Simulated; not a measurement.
# Hf2H2Te2, a composed functional: a self-consistent calculation at fixed positions

Program: an electronic-structure code (development build), plane waves with its own PAW datasets. The cell is a known structure type with other elements put in, at an estimated volume. It was generated, and needn't be a real material.

## Input

Lengths are in Å, energies in eV and positions fractional. Keys for the starting density, mixing and convergence are left out.

```yaml
crystal:
  lattice:
    - [3.550232, 0.0, 0.0]
    - [0.0, 3.550232, 0.0]
    - [0.0, 0.0, 9.412469]
  atoms:
    - { symbol: Hf, position: [0.0, 0.5, 0.217] }
    - { symbol: Hf, position: [0.5, 0.0, 0.783] }
    - { symbol: H, position: [0.0, 0.0, 0.0] }
    - { symbol: H, position: [0.5, 0.5, 0.0] }
    - { symbol: Te, position: [0.0, 0.5, 0.645] }
    - { symbol: Te, position: [0.5, 0.0, 0.355] }
kpoints:
  mp_grid: { grid: [5, 5, 2], shift: [0.5, 0.5, 0.5] }
magnetization:
  spin_polarized: false
scf:
  occupations: { method: fermi_dirac }
  lower_state_search: "off"
hamiltonian:
  pseudopotentials: { kind: paw }
  xc: { exchange: r2scan, correlation: pbe }
basis:
  ecutwfc: 500
```

## Result

- Free energy: -45483.1148 eV per cell, -7580.5191 eV per atom (its zero depends on the PAW datasets)
- Energy extrapolated to zero smearing: -45483.0760 eV per cell
- Valence electrons: 86
- k-points at the start of the run: 6
- Spin: not polarised

Electrons near each atom are the smooth valence density's integral over a sphere (radii in Å: Hf 1.40, H 0.66, Te 1.40). The spheres may overlap, only waves up to 11 Å⁻¹ are summed, and the values aren't ionic charges.

| Atom | Electrons |
|---|---|
| Hf 1 | 23.82 |
| Hf 2 | 23.82 |
| H 3 | 0.54 |
| H 4 | 0.54 |
| Te 5 | 14.37 |
| Te 6 | 14.37 |

Long-wave Fourier components of the smooth valence density, as its integral over the cell times exp(-iG·r), in electrons:

| h k l | d, Å | Re | Im |
|---|---|---|---|
| 0 0 1 | 9.412 | -6.29 | 0.00 |
| 0 0 2 | 4.706 | -44.0 | 0.00 |
| 0 1 1 | 3.322 | 0.00 | 19.8 |
| 0 1 -1 | 3.322 | 0.00 | -19.8 |
| 1 0 1 | 3.322 | 0.00 | -19.8 |
| 1 0 -1 | 3.322 | 0.00 | 19.8 |
| 0 0 3 | 3.138 | -1.30 | 0.00 |
| 0 1 2 | 2.834 | 0.00 | 30.6 |
| 0 1 -2 | 2.834 | 0.00 | -30.6 |
| 1 0 2 | 2.834 | 0.00 | -30.6 |
| 1 0 -2 | 2.834 | 0.00 | 30.6 |
| 1 1 0 | 2.510 | -44.8 | 0.00 |
| 1 -1 0 | 2.510 | -44.8 | 0.00 |
| 1 1 1 | 2.426 | 4.38 | 0.00 |

This state isn't known to be the ground state.
